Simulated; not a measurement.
# Tl2Na2Sb2, PBE: a self-consistent calculation at fixed positions

Program: an electronic-structure code (development build), plane waves with its own PAW datasets. The cell is a known structure type with other elements put in, at an estimated volume. It was generated, and needn't be a real material.

## Input

Lengths are in Å, energies in eV and positions fractional. Keys for the starting density, mixing and convergence are left out.

```yaml
crystal:
  lattice:
    - [4.797488, 0.0, 0.0]
    - [0.0, 4.797488, 0.0]
    - [0.0, 0.0, 8.093059]
  atoms:
    - { symbol: Tl, position: [0.75, 0.25, 0.5] }
    - { symbol: Tl, position: [0.25, 0.75, 0.5] }
    - { symbol: Na, position: [0.25, 0.25, 0.153] }
    - { symbol: Na, position: [0.75, 0.75, 0.847] }
    - { symbol: Sb, position: [0.25, 0.25, 0.721] }
    - { symbol: Sb, position: [0.75, 0.75, 0.279] }
kpoints:
  mp_grid: { grid: [4, 4, 3], shift: [0.0, 0.0, 0.0] }
magnetization:
  spin_polarized: false
scf:
  occupations: { method: fermi_dirac }
  lower_state_search: "off"
hamiltonian:
  pseudopotentials: { kind: paw }
  xc: pbe
basis:
  ecutwfc: 420
```

## Result

- Free energy: -38830.5173 eV per cell, -6471.7529 eV per atom (its zero depends on the PAW datasets)
- Energy extrapolated to zero smearing: -38830.4544 eV per cell
- Valence electrons: 74
- k-points at the start of the run: 12
- Spin: not polarised

Electrons near each atom are the smooth valence density's integral over a sphere (radii in Å: Tl 1.40, Na 1.40, Sb 1.40). The spheres may overlap, only waves up to 11 Å⁻¹ are summed, and the values aren't ionic charges.

| Atom | Electrons |
|---|---|
| Tl 1 | 11.37 |
| Tl 2 | 11.37 |
| Na 3 | 8.16 |
| Na 4 | 8.16 |
| Sb 5 | 13.11 |
| Sb 6 | 13.11 |

Long-wave Fourier components of the smooth valence density, as its integral over the cell times exp(-iG·r), in electrons:

| h k l | d, Å | Re | Im |
|---|---|---|---|
| 0 0 1 | 8.093 | -18.9 | 0.00 |
| 0 1 1 | 4.127 | 9.76 | 0.00 |
| 0 1 -1 | 4.127 | -9.76 | 0.00 |
| 1 0 1 | 4.127 | 9.76 | 0.00 |
| 1 0 -1 | 4.127 | -9.76 | 0.00 |
| 0 0 2 | 4.046 | -7.71 | 0.00 |
| 1 1 0 | 3.392 | -17.7 | 0.00 |
| 1 -1 0 | 3.392 | 17.7 | 0.00 |
| 1 1 1 | 3.129 | -18.8 | 0.00 |
| 1 1 -1 | 3.129 | -18.8 | 0.00 |
| 1 -1 1 | 3.129 | 18.8 | 0.00 |
| 1 -1 -1 | 3.129 | 18.8 | 0.00 |
| 0 1 2 | 3.093 | -19.1 | 0.00 |
| 0 1 -2 | 3.093 | 19.1 | 0.00 |

This state isn't known to be the ground state.
